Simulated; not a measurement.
# Cs2Co2Cl6, PBE: a self-consistent calculation at fixed positions

Program: an electronic-structure code (development build), plane waves with its own PAW datasets. The cell is a slab in vacuum. It was generated, and needn't be a real material.

## Input

Lengths are in Å, energies in eV and positions fractional. Keys for the starting density, mixing and convergence are left out.

```yaml
crystal:
  lattice:
    - [5.925856, 0.0, 0.0]
    - [0.263856, -7.25351, 0.0]
    - [0.0, 0.0, 14.22836]
  atoms:
    - { symbol: Cs, position: [0.76143, 0.155093, 0.4332] }
    - { symbol: Cs, position: [0.244912, 0.209175, 0.148373] }
    - { symbol: Co, position: [0.958389, 0.623879, 0.311819] }
    - { symbol: Co, position: [0.507237, 0.689579, 0.306167] }
    - { symbol: Cl, position: [0.258714, 0.403115, 0.36464] }
    - { symbol: Cl, position: [0.807274, 0.625043, 0.428498] }
    - { symbol: Cl, position: [0.23577, 0.890388, 0.372552] }
    - { symbol: Cl, position: [0.77325, 0.858541, 0.228286] }
    - { symbol: Cl, position: [0.241125, 0.674469, 0.162074] }
    - { symbol: Cl, position: [0.775117, 0.426963, 0.223481] }
kpoints:
  mp_grid: { grid: [3, 3, 1], shift: [0.0, 0.5, 0.0] }
magnetization:
  spin_polarized: false
scf:
  occupations: { method: fermi_dirac, width: 0.0191 }
  lower_state_search: "off"
hamiltonian:
  pseudopotentials: { kind: paw }
  xc: pbe
basis:
  ecutwfc: 420
```

## Result

- Free energy: -28078.8706 eV per cell, -2807.8871 eV per atom (its zero depends on the PAW datasets)
- Energy extrapolated to zero smearing: -28078.8562 eV per cell
- Valence electrons: 94
- k-points at the start of the run: 5
- Spin: not polarised

Electrons near each atom are the smooth valence density's integral over a sphere (radii in Å: Cs 1.40, Co 1.39, Cl 1.28). The spheres may overlap, only waves up to 11 Å⁻¹ are summed, and the values aren't ionic charges.

| Atom | Electrons |
|---|---|
| Cs 1 | 6.67 |
| Cs 2 | 6.67 |
| Co 3 | 17.13 |
| Co 4 | 16.25 |
| Cl 5 | 6.18 |
| Cl 6 | 6.55 |
| Cl 7 | 6.19 |
| Cl 8 | 6.24 |
| Cl 9 | 6.16 |
| Cl 10 | 6.24 |

Long-wave Fourier components of the smooth valence density, as its integral over the cell times exp(-iG·r), in electrons:

| h k l | d, Å | Re | Im |
|---|---|---|---|
| 0 0 1 | 14.228 | -24.5 | -73.8 |
| 0 1 0 | 7.253 | -20.8 | 25.9 |
| 0 0 2 | 7.114 | -32.6 | 28.0 |
| 0 1 1 | 6.462 | 30.7 | 9.94 |
| 0 1 -1 | 6.462 | -19.1 | -28.1 |
| 1 0 0 | 5.922 | 4.54 | 4.03 |
| 1 0 1 | 5.467 | -0.08 | -11.9 |
| 1 0 -1 | 5.467 | -4.18 | -6.62 |
| 0 1 2 | 5.079 | -2.70 | -31.1 |
| 0 1 -2 | 5.079 | 30.7 | -10.5 |
| 0 0 3 | 4.743 | 16.5 | 3.06 |
| 1 1 0 | 4.671 | -9.76 | -5.42 |
| 1 0 2 | 4.551 | -6.44 | -0.37 |
| 1 0 -2 | 4.551 | 8.00 | -3.22 |

This state isn't known to be the ground state.
